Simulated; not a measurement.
# CsP3Zn4, Hartree-Fock: a self-consistent calculation at fixed positions

Program: an electronic-structure code (development build), plane waves with its own PAW datasets. The cell is strained, with displaced atoms. It was generated, and needn't be a real material.

## Input

Lengths are in Å, energies in eV and positions fractional. Keys for the starting density, mixing and convergence are left out.

```yaml
crystal:
  lattice:
    - [4.031681, 0.019051, 0.063433]
    - [0.019051, 3.869572, -0.040306]
    - [0.160435, -0.101943, 10.041575]
  atoms:
    - { symbol: Cs, position: [0.996572, 0.977359, 0.489449] }
    - { symbol: P, position: [0.521311, 0.511269, 0.276888] }
    - { symbol: P, position: [0.538144, 0.526092, 0.711857] }
    - { symbol: P, position: [0.989405, 0.015324, 0.992029] }
    - { symbol: Zn, position: [0.028643, 0.451929, 0.154391] }
    - { symbol: Zn, position: [0.495252, 0.014215, 0.158443] }
    - { symbol: Zn, position: [0.001237, 0.44932, 0.870443] }
    - { symbol: Zn, position: [0.528032, 0.995339, 0.841647] }
kpoints:
  mp_grid: { grid: [3, 3, 1], shift: [0, 0, 0] }
magnetization:
  spin_polarized: false
scf:
  occupations: { method: fermi_dirac }
hamiltonian:
  pseudopotentials: { kind: paw }
  xc: hf
basis:
  ecutwfc: 420
```

## Result

The hybrid ran on the mesh above. Its free energy and density were then corrected to a 5×5×2 mesh, by adding the change that a PBE run showed between the two meshes.

- Free energy: -20955.5499 eV per cell, -2619.4437 eV per atom (its zero depends on the PAW datasets)
- Valence electrons: 72
- k-points at the start of the run: 5
- Spin: not polarised

Electrons near each atom are the smooth valence density's integral over a sphere (radii in Å: Cs 1.40, P 1.39, Zn 1.40). The spheres may overlap, only waves up to 11 Å⁻¹ are summed, and the values aren't ionic charges.

| Atom | Electrons |
|---|---|
| Cs 1 | 6.71 |
| P 2 | 4.87 |
| P 3 | 4.74 |
| P 4 | 5.10 |
| Zn 5 | 11.48 |
| Zn 6 | 11.52 |
| Zn 7 | 11.56 |
| Zn 8 | 11.52 |

Long-wave Fourier components of the smooth valence density, as its integral over the cell times exp(-iG·r), in electrons:

| h k l | d, Å | Re | Im |
|---|---|---|---|
| 0 0 1 | 10.036 | 21.6 | -1.40 |
| 0 0 2 | 5.018 | -10.2 | 1.32 |
| 1 0 0 | 4.030 | 1.60 | 1.04 |
| 0 1 0 | 3.869 | 2.27 | -5.38 |
| 1 0 1 | 3.782 | -2.17 | -1.08 |
| 1 0 -1 | 3.699 | 4.29 | 0.35 |
| 0 1 -1 | 3.635 | -0.08 | -5.69 |
| 0 1 1 | 3.585 | -2.62 | -3.99 |
| 0 0 3 | 3.345 | -31.9 | 3.56 |
| 1 0 2 | 3.192 | 9.93 | 1.26 |
| 0 1 -2 | 3.095 | 5.80 | 0.69 |
| 1 0 -2 | 3.094 | 15.1 | -2.07 |
| 0 1 2 | 3.034 | 4.29 | 1.43 |
| 1 1 0 | 2.805 | -25.0 | -2.46 |

This state isn't known to be the ground state.
